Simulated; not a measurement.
# Li4Ta4B4, r2SCAN: a self-consistent calculation at fixed positions

Program: an electronic-structure code (development build), plane waves with its own PAW datasets. The cell is a known structure type with other elements put in, at an estimated volume. It was generated, and needn't be a real material.

## Input

Lengths are in Å, energies in eV and positions fractional. Keys for the starting density, mixing and convergence are left out.

```yaml
crystal:
  lattice:
    - [0.0, 4.721142, 3.154304]
    - [0.0, -4.721142, 3.154304]
    - [5.397801, 0.0, -3.154304]
  atoms:
    - { symbol: Li, position: [0.5, 0.5, 0.0] }
    - { symbol: Li, position: [0.0, 0.5, 0.5] }
    - { symbol: Li, position: [0.0, 0.5, 0.0] }
    - { symbol: Li, position: [0.0, 0.0, 0.5] }
    - { symbol: Ta, position: [0.50734, 0.25734, 0.51468] }
    - { symbol: Ta, position: [0.24266, 0.99266, 0.98532] }
    - { symbol: Ta, position: [0.49266, 0.74266, 0.48532] }
    - { symbol: Ta, position: [0.75734, 0.00734, 0.01468] }
    - { symbol: B, position: [0.198, 0.302, 0.25] }
    - { symbol: B, position: [0.552, 0.948, 0.25] }
    - { symbol: B, position: [0.802, 0.698, 0.75] }
    - { symbol: B, position: [0.448, 0.052, 0.75] }
kpoints:
  mp_grid: { grid: [4, 4, 4], shift: [0.5, 0.5, 0.0] }
magnetization:
  spin_polarized: false
scf:
  occupations: { method: fermi_dirac }
  lower_state_search: "off"
hamiltonian:
  pseudopotentials: { kind: paw }
  xc: r2scan
basis:
  ecutwfc: 500
```

## Result

- Free energy: -41221.4608 eV per cell, -3435.1217 eV per atom (its zero depends on the PAW datasets)
- Energy extrapolated to zero smearing: -41221.3964 eV per cell
- Valence electrons: 76
- k-points at the start of the run: 15
- Spin: not polarised

Electrons near each atom are the smooth valence density's integral over a sphere (radii in Å: Li 1.40, Ta 1.40, B 1.15). The spheres may overlap, only waves up to 11 Å⁻¹ are summed, and the values aren't ionic charges.

| Atom | Electrons |
|---|---|
| Li 1 | 2.94 |
| Li 2 | 2.94 |
| Li 3 | 2.94 |
| Li 4 | 2.94 |
| Ta 5 | 11.64 |
| Ta 6 | 11.64 |
| Ta 7 | 11.64 |
| Ta 8 | 11.64 |
| B 9 | 3.30 |
| B 10 | 3.30 |
| B 11 | 3.30 |
| B 12 | 3.30 |

Long-wave Fourier components of the smooth valence density, as its integral over the cell times exp(-iG·r), in electrons:

| h k l | d, Å | Re | Im |
|---|---|---|---|
| 0 1 0 | 4.718 | 16.7 | 0.00 |
| 0 1 -1 | 4.718 | 16.7 | 0.00 |
| 1 0 0 | 4.718 | -16.7 | 0.00 |
| 1 0 -1 | 4.718 | 16.7 | 0.00 |
| 1 -1 1 | 3.554 | 7.41 | 0.00 |
| 1 -1 -1 | 3.554 | -7.41 | 0.00 |
| 0 1 1 | 2.967 | 9.01 | 0.00 |
| 0 1 -2 | 2.967 | 9.01 | 0.00 |
| 1 0 1 | 2.967 | 9.01 | 0.00 |
| 1 0 -2 | 2.967 | -9.01 | 0.00 |
| 1 -2 0 | 2.725 | 11.0 | 0.00 |
| 1 -2 1 | 2.725 | -11.0 | 0.00 |
| 2 -1 0 | 2.725 | -11.0 | 0.00 |
| 2 -1 -1 | 2.725 | -11.0 | 0.00 |

This state isn't known to be the ground state.
